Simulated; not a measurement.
# La2Be2As2O2, HSE06: a self-consistent calculation at fixed positions

Program: an electronic-structure code (development build), plane waves with its own PAW datasets. The cell is a known structure type with other elements put in, then strained and with its atoms displaced. It was generated, and needn't be a real material.

## Input

Lengths are in Å, energies in eV and positions fractional. Keys for the starting density, mixing and convergence are left out.

```yaml
crystal:
  lattice:
    - [3.970544, 0.015997, -0.031754]
    - [0.015997, 3.941217, -0.007428]
    - [-0.070611, -0.016518, 8.677762]
  atoms:
    - { symbol: La, position: [0.264704, 0.241006, 0.137595] }
    - { symbol: La, position: [0.767191, 0.720285, 0.855893] }
    - { symbol: Be, position: [0.745137, 0.258692, 0.505889] }
    - { symbol: Be, position: [0.286347, 0.757114, 0.485018] }
    - { symbol: As, position: [0.255902, 0.264124, 0.642858] }
    - { symbol: As, position: [0.758386, 0.779607, 0.320746] }
    - { symbol: O, position: [0.76407, 0.23946, 0.004168] }
    - { symbol: O, position: [0.25988, 0.747078, 0.002914] }
kpoints:
  mp_grid: { grid: [3, 3, 1], shift: [0, 0, 0] }
magnetization:
  spin_polarized: false
scf:
  occupations: { method: fermi_dirac, width: 0.0139 }
hamiltonian:
  pseudopotentials: { kind: paw }
  xc: hse06
basis:
  ecutwfc: 420
```

## Result

The hybrid ran on the mesh above. Its free energy and density were then corrected to a 5×5×2 mesh, by adding the change that a PBE run showed between the two meshes.

- Free energy: -23553.8550 eV per cell, -2944.2319 eV per atom (its zero depends on the PAW datasets)
- Valence electrons: 68
- k-points at the start of the run: 5
- Spin: not polarised

Electrons near each atom are the smooth valence density's integral over a sphere (radii in Å: La 1.40, Be 1.31, As 1.40, O 0.95). The spheres may overlap, only waves up to 11 Å⁻¹ are summed, and the values aren't ionic charges.

| Atom | Electrons |
|---|---|
| La 1 | 8.38 |
| La 2 | 8.27 |
| Be 3 | 1.76 |
| Be 4 | 1.74 |
| As 5 | 14.30 |
| As 6 | 14.21 |
| O 7 | 5.80 |
| O 8 | 5.80 |

Long-wave Fourier components of the smooth valence density, as its integral over the cell times exp(-iG·r), in electrons:

| h k l | d, Å | Re | Im |
|---|---|---|---|
| 0 0 1 | 8.677 | 5.40 | -1.89 |
| 0 0 2 | 4.338 | -0.15 | -2.89 |
| 1 0 0 | 3.970 | 0.15 | -0.04 |
| 0 1 0 | 3.941 | 0.62 | -0.28 |
| 1 0 -1 | 3.632 | -10.5 | 1.99 |
| 0 1 -1 | 3.593 | -11.3 | 5.70 |
| 1 0 1 | 3.588 | 11.3 | 1.91 |
| 0 1 1 | 3.583 | 10.4 | -1.68 |
| 1 0 -2 | 2.953 | 24.7 | -5.85 |
| 0 1 -2 | 2.922 | 24.3 | -5.59 |
| 0 1 2 | 2.912 | -25.4 | -2.81 |
| 1 0 2 | 2.906 | -24.9 | -2.81 |
| 0 0 3 | 2.892 | 19.8 | 5.51 |
| 1 1 0 | 2.808 | -16.5 | 2.94 |

This state isn't known to be the ground state.
